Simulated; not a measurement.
# Cl4Os, r2SCAN: a self-consistent calculation at fixed positions

Program: an electronic-structure code (development build), plane waves with its own PAW datasets. The cell is strained, with displaced atoms. It was generated, and needn't be a real material.

## Input

Lengths are in Å, energies in eV and positions fractional. Keys for the starting density, mixing and convergence are left out.

```yaml
crystal:
  lattice:
    - [3.849242, 3.96416, -0.028785]
    - [3.848165, -3.963135, -0.135925]
    - [0.073952, -0.045811, -3.513755]
  atoms:
    - { symbol: Cl, position: [0.17701, 0.768713, 0.537382] }
    - { symbol: Cl, position: [0.826866, 0.197679, 0.40995] }
    - { symbol: Os, position: [0.959498, 0.963373, 0.024908] }
    - { symbol: Cl, position: [0.299038, 0.306515, 0.012554] }
    - { symbol: Cl, position: [0.723652, 0.721397, 0.971872] }
kpoints:
  mp_grid: { grid: [3, 3, 5], shift: [0.5, 0.5, 0.5] }
magnetization:
  spin_polarized: false
scf:
  occupations: { method: fermi_dirac }
  lower_state_search: "off"
hamiltonian:
  pseudopotentials: { kind: paw }
  xc: r2scan
basis:
  ecutwfc: 500
```

## Result

- Free energy: -15730.7644 eV per cell, -3146.1529 eV per atom (its zero depends on the PAW datasets)
- Energy extrapolated to zero smearing: -15730.6634 eV per cell
- Valence electrons: 44
- k-points at the start of the run: 23
- Spin: not polarised

Electrons near each atom are the smooth valence density's integral over a sphere (radii in Å: Cl 1.28, Os 1.40). The spheres may overlap, only waves up to 11 Å⁻¹ are summed, and the values aren't ionic charges.

| Atom | Electrons |
|---|---|
| Cl 1 | 6.27 |
| Cl 2 | 6.49 |
| Os 3 | 15.71 |
| Cl 4 | 6.17 |
| Cl 5 | 6.93 |

Long-wave Fourier components of the smooth valence density, as its integral over the cell times exp(-iG·r), in electrons:

| h k l | d, Å | Re | Im |
|---|---|---|---|
| 1 0 0 | 5.523 | 15.2 | 3.23 |
| 0 1 0 | 5.517 | 12.3 | 3.35 |
| 1 -1 0 | 3.963 | 13.5 | 1.24 |
| 1 1 0 | 3.846 | 10.4 | 7.44 |
| 0 0 1 | 3.510 | 10.9 | -2.52 |
| 0 1 1 | 3.030 | 2.47 | -0.36 |
| 1 0 1 | 2.979 | 6.05 | 0.88 |
| 1 0 -1 | 2.947 | 2.31 | 4.62 |
| 0 1 -1 | 2.898 | 8.29 | 3.32 |
| 2 0 0 | 2.761 | -1.70 | 5.03 |
| 0 2 0 | 2.758 | -3.09 | 3.57 |
| 1 -1 -1 | 2.663 | 15.9 | 0.54 |
| 1 1 1 | 2.649 | -2.54 | 1.67 |
| 1 -1 1 | 2.594 | 18.2 | -0.39 |

This state isn't known to be the ground state.
